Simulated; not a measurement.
# Gd2Rh2, PBE: a self-consistent calculation at fixed positions

Program: an electronic-structure code (development build), plane waves with its own PAW datasets. The cell is strained, with displaced atoms. It was generated, and needn't be a real material.

## Input

Lengths are in Å, energies in eV and positions fractional. Keys for the starting density, mixing and convergence are left out.

```yaml
crystal:
  lattice:
    - [3.346072, -0.057825, -3.341503]
    - [0.01451, 3.33029, 0.072335]
    - [3.396848, 0.086845, 3.392279]
  atoms:
    - { symbol: Gd, position: [0.987646, 0.982169, 0.067291] }
    - { symbol: Gd, position: [0.461022, 0.006088, 0.476557] }
    - { symbol: Rh, position: [0.962333, 0.522345, 0.502621] }
    - { symbol: Rh, position: [0.515378, 0.536588, 0.950823] }
kpoints:
  mp_grid: { grid: [4, 5, 4], shift: [0.5, 0.0, 0.0] }
magnetization:
  spin_polarized: false
scf:
  occupations: { method: fermi_dirac }
  lower_state_search: "off"
hamiltonian:
  pseudopotentials: { kind: paw }
  xc: pbe
basis:
  ecutwfc: 420
```

## Result

- Free energy: -31458.4243 eV per cell, -7864.6061 eV per atom (its zero depends on the PAW datasets)
- Energy extrapolated to zero smearing: -31457.7015 eV per cell
- Valence electrons: 70
- k-points at the start of the run: 40
- Spin: not polarised

Electrons near each atom are the smooth valence density's integral over a sphere (radii in Å: Gd 1.40, Rh 1.40). The spheres may overlap, only waves up to 11 Å⁻¹ are summed, and the values aren't ionic charges.

| Atom | Electrons |
|---|---|
| Gd 1 | 16.19 |
| Gd 2 | 16.13 |
| Rh 3 | 16.37 |
| Rh 4 | 16.29 |

Long-wave Fourier components of the smooth valence density, as its integral over the cell times exp(-iG·r), in electrons:

| h k l | d, Å | Re | Im |
|---|---|---|---|
| 0 0 1 | 4.798 | -1.76 | -3.42 |
| 1 0 0 | 4.728 | 0.05 | 2.31 |
| 1 0 1 | 3.371 | -1.41 | -4.57 |
| 1 0 -1 | 3.364 | -0.54 | 8.42 |
| 0 1 0 | 3.328 | -0.03 | 5.17 |
| 0 1 1 | 2.783 | -0.50 | -6.42 |
| 1 -1 0 | 2.753 | 1.00 | -5.39 |
| 1 1 0 | 2.690 | -0.44 | -4.20 |
| 0 1 -1 | 2.689 | 0.13 | 10.4 |
| 1 -1 -1 | 2.419 | 32.8 | 6.16 |
| 0 0 2 | 2.399 | 29.1 | 0.88 |
| 1 1 1 | 2.378 | 32.7 | 1.48 |
| 2 0 0 | 2.364 | 31.1 | 7.36 |
| 1 -1 1 | 2.359 | 30.2 | 6.36 |

This state isn't known to be the ground state.
